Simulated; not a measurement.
# Tm2Ru4Ge4, PBE: a self-consistent calculation at fixed positions

Program: an electronic-structure code (development build), plane waves with its own PAW datasets. The cell is disordered. It was generated, and needn't be a real material.

## Input

Lengths are in Å, energies in eV and positions fractional. Keys for the starting density, mixing and convergence are left out.

```yaml
crystal:
  lattice:
    - [5.188024, -0.658326, 0.045321]
    - [-1.000615, 6.110053, -0.792987]
    - [-0.893338, 0.053754, 5.729165]
  atoms:
    - { symbol: Tm, position: [0.250828, 0.887259, 0.52571] }
    - { symbol: Tm, position: [0.725084, 0.724381, 0.70509] }
    - { symbol: Ru, position: [0.147711, 0.031916, 0.04728] }
    - { symbol: Ru, position: [0.528291, 0.345935, 0.93998] }
    - { symbol: Ru, position: [0.283031, 0.342998, 0.513032] }
    - { symbol: Ru, position: [0.787317, 0.197211, 0.632818] }
    - { symbol: Ge, position: [0.92366, 0.299352, 0.185672] }
    - { symbol: Ge, position: [0.585784, 0.979557, 0.20829] }
    - { symbol: Ge, position: [0.929982, 0.654576, 0.130755] }
    - { symbol: Ge, position: [0.157153, 0.517652, 0.863069] }
kpoints:
  mp_grid: { grid: [4, 3, 3], shift: [0.0, 0.0, 0.0] }
magnetization:
  spin_polarized: false
scf:
  occupations: { method: fermi_dirac }
  lower_state_search: "off"
hamiltonian:
  pseudopotentials: { kind: paw }
  xc: pbe
basis:
  ecutwfc: 420
```

## Result

- Free energy: -66514.0685 eV per cell, -6651.4069 eV per atom (its zero depends on the PAW datasets)
- Energy extrapolated to zero smearing: -66513.6404 eV per cell
- Valence electrons: 166
- k-points at the start of the run: 19
- Spin: not polarised

Electrons near each atom are the smooth valence density's integral over a sphere (radii in Å: Tm 1.40, Ru 1.40, Ge 1.40). The spheres may overlap, only waves up to 11 Å⁻¹ are summed, and the values aren't ionic charges.

| Atom | Electrons |
|---|---|
| Tm 1 | 21.15 |
| Tm 2 | 21.15 |
| Ru 3 | 15.32 |
| Ru 4 | 15.40 |
| Ru 5 | 15.21 |
| Ru 6 | 15.14 |
| Ge 7 | 13.63 |
| Ge 8 | 13.12 |
| Ge 9 | 13.63 |
| Ge 10 | 13.39 |

Long-wave Fourier components of the smooth valence density, as its integral over the cell times exp(-iG·r), in electrons:

| h k l | d, Å | Re | Im |
|---|---|---|---|
| 0 1 0 | 5.927 | 3.98 | -4.23 |
| 0 0 1 | 5.680 | 1.97 | 12.0 |
| 1 0 0 | 4.934 | 9.88 | -1.78 |
| 1 -1 0 | 4.520 | -4.28 | -10.2 |
| 0 1 -1 | 4.422 | -4.61 | 8.73 |
| 1 0 -1 | 4.108 | 14.7 | 20.4 |
| 0 1 1 | 3.841 | -23.2 | -22.3 |
| 1 -1 -1 | 3.640 | 5.78 | -28.2 |
| 1 -1 1 | 3.442 | 2.20 | 10.2 |
| 1 0 1 | 3.432 | 4.93 | 0.63 |
| 1 1 0 | 3.331 | -11.1 | -3.12 |
| 1 1 -1 | 3.162 | 2.64 | 4.87 |
| 1 -2 0 | 2.965 | -31.4 | -16.7 |
| 0 2 0 | 2.964 | -10.7 | 15.5 |

This state isn't known to be the ground state.
